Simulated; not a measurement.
# C7PH4N2, PBE: a self-consistent calculation at fixed positions

Program: an electronic-structure code (development build), plane waves with its own PAW datasets. The cell is a crystal's, with a point defect. It was generated, and needn't be a real material.

## Input

Lengths are in Å, energies in eV and positions fractional. Keys for the starting density, mixing and convergence are left out.

```yaml
crystal:
  lattice:
    - [3.885887, -0.06843, -0.038324]
    - [-1.016672, 6.536536, -0.158044]
    - [-0.374227, -3.296053, 6.651024]
  atoms:
    - { symbol: C, position: [0.35245, 0.405801, 0.290078] }
    - { symbol: C, position: [0.608527, 0.598194, 0.708958] }
    - { symbol: P, position: [0.245616, 0.305247, 0.086906] }
    - { symbol: C, position: [0.760064, 0.673779, 0.913204] }
    - { symbol: C, position: [0.349776, 0.643978, 0.415252] }
    - { symbol: C, position: [0.599097, 0.367952, 0.593564] }
    - { symbol: H, position: [0.233623, 0.723709, 0.320239] }
    - { symbol: H, position: [0.794331, 0.242807, 0.64944] }
    - { symbol: C, position: [0.490756, 0.724506, 0.628618] }
    - { symbol: C, position: [0.521954, 0.258287, 0.35484] }
    - { symbol: H, position: [0.455943, 0.878194, 0.710332] }
    - { symbol: H, position: [0.531071, 0.093026, 0.299458] }
    - { symbol: "N", position: [0.117289, 0.208121, 0.90577] }
    - { symbol: "N", position: [0.877676, 0.781067, 0.083509] }
kpoints:
  mp_grid: { grid: [5, 3, 3], shift: [0.5, 0.0, 0.5] }
magnetization:
  spin_polarized: false
scf:
  occupations: { method: fermi_dirac }
  lower_state_search: "off"
hamiltonian:
  pseudopotentials: { kind: paw }
  xc: pbe
basis:
  ecutwfc: 420
```

## Result

- Free energy: -3327.0067 eV per cell, -237.6433 eV per atom (its zero depends on the PAW datasets)
- Energy extrapolated to zero smearing: -3326.9386 eV per cell
- Valence electrons: 47
- k-points at the start of the run: 23
- Spin: not polarised

Electrons near each atom are the smooth valence density's integral over a sphere (radii in Å: C 1.06, P 1.39, H 0.66, N 1.02). The spheres may overlap, only waves up to 11 Å⁻¹ are summed, and the values aren't ionic charges.

| Atom | Electrons |
|---|---|
| C 1 | 5.10 |
| C 2 | 5.00 |
| P 3 | 8.08 |
| C 4 | 4.97 |
| C 5 | 4.42 |
| C 6 | 4.23 |
| H 7 | 0.76 |
| H 8 | 0.58 |
| C 9 | 4.78 |
| C 10 | 4.36 |
| H 11 | 1.06 |
| H 12 | 0.99 |
| N 13 | 5.44 |
| N 14 | 5.29 |

Long-wave Fourier components of the smooth valence density, as its integral over the cell times exp(-iG·r), in electrons:

| h k l | d, Å | Re | Im |
|---|---|---|---|
| 0 0 1 | 6.560 | 0.31 | -0.02 |
| 0 1 -1 | 5.913 | 9.07 | -0.34 |
| 0 1 0 | 5.762 | -10.2 | -0.16 |
| 1 0 0 | 3.788 | -8.38 | -0.79 |
| 0 1 -2 | 3.687 | -3.95 | 0.62 |
| 0 1 1 | 3.578 | 1.12 | -0.23 |
| 1 -1 0 | 3.539 | 13.1 | 0.47 |
| 1 0 -1 | 3.510 | 18.5 | 1.13 |
| 1 -1 1 | 3.332 | 6.74 | 0.34 |
| 0 0 2 | 3.280 | 0.34 | 0.57 |
| 0 2 -1 | 3.258 | -8.94 | -0.41 |
| 1 0 1 | 3.091 | 6.49 | 0.66 |
| 1 1 -1 | 3.065 | -24.4 | -1.21 |
| 0 2 -2 | 2.957 | -11.8 | -0.50 |

This state isn't known to be the ground state.
